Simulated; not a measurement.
# NaCl, a composed functional: a self-consistent calculation at fixed positions

Program: an electronic-structure code (development build), plane waves with its own PAW datasets. The cell is strained, with displaced atoms. It was generated, and needn't be a real material.

## Input

Lengths are in Å, energies in eV and positions fractional. Keys for the starting density, mixing and convergence are left out.

```yaml
crystal:
  lattice:
    - [0.054306, 2.871374, 2.787988]
    - [2.760392, 0.079481, 2.762813]
    - [2.71317, 2.798976, 0.126703]
  atoms:
    - { symbol: Na, position: [0.958966, 0.00321, 0.028098] }
    - { symbol: Cl, position: [0.511037, 0.505033, 0.476343] }
kpoints:
  mp_grid: { grid: [3, 4, 4], shift: [0, 0, 0] }
magnetization:
  spin_polarized: false
scf:
  occupations: { method: fermi_dirac, width: 0.0405 }
hamiltonian:
  pseudopotentials: { kind: paw }
  xc:
    exchange: pbe
    correlation: pbe
    exx: { coeff: 0.19, omega: 0.134 }
basis:
  ecutwfc: 420
```

## Result

The hybrid ran on the mesh above. Its free energy and density were then corrected to a 6×6×6 mesh, by adding the change that a PBE run showed between the two meshes.

- Free energy: -2570.1935 eV per cell, -1285.0967 eV per atom (its zero depends on the PAW datasets)
- Valence electrons: 16
- k-points at the start of the run: 26
- Spin: not polarised

Electrons near each atom are the smooth valence density's integral over a sphere (radii in Å: Na 1.40, Cl 1.28). The spheres may overlap, only waves up to 11 Å⁻¹ are summed, and the values aren't ionic charges.

| Atom | Electrons |
|---|---|
| Na 1 | 8.35 |
| Cl 2 | 6.30 |

Long-wave Fourier components of the smooth valence density, as its integral over the cell times exp(-iG·r), in electrons:

| h k l | d, Å | Re | Im |
|---|---|---|---|
| 1 1 1 | 3.262 | 2.86 | 0.23 |
| 1 0 0 | 3.175 | 2.73 | 2.02 |
| 0 1 0 | 3.140 | 2.98 | -0.02 |
| 0 0 1 | 3.066 | 2.98 | -1.74 |
| 1 0 1 | 2.792 | 9.63 | 0.78 |
| 0 1 1 | 2.708 | 9.25 | -0.89 |
| 1 1 0 | 2.708 | 9.20 | 1.19 |
| 2 1 1 | 2.000 | 6.43 | 1.64 |
| 1 2 1 | 1.952 | 6.47 | 0.23 |
| 1 1 2 | 1.945 | 6.40 | -0.36 |
| 1 -1 0 | 1.943 | 6.25 | 1.38 |
| 0 1 -1 | 1.892 | 6.13 | 0.60 |
| 1 0 -1 | 1.880 | 5.65 | 1.90 |
| 2 1 2 | 1.707 | 3.97 | 0.58 |

This state isn't known to be the ground state.
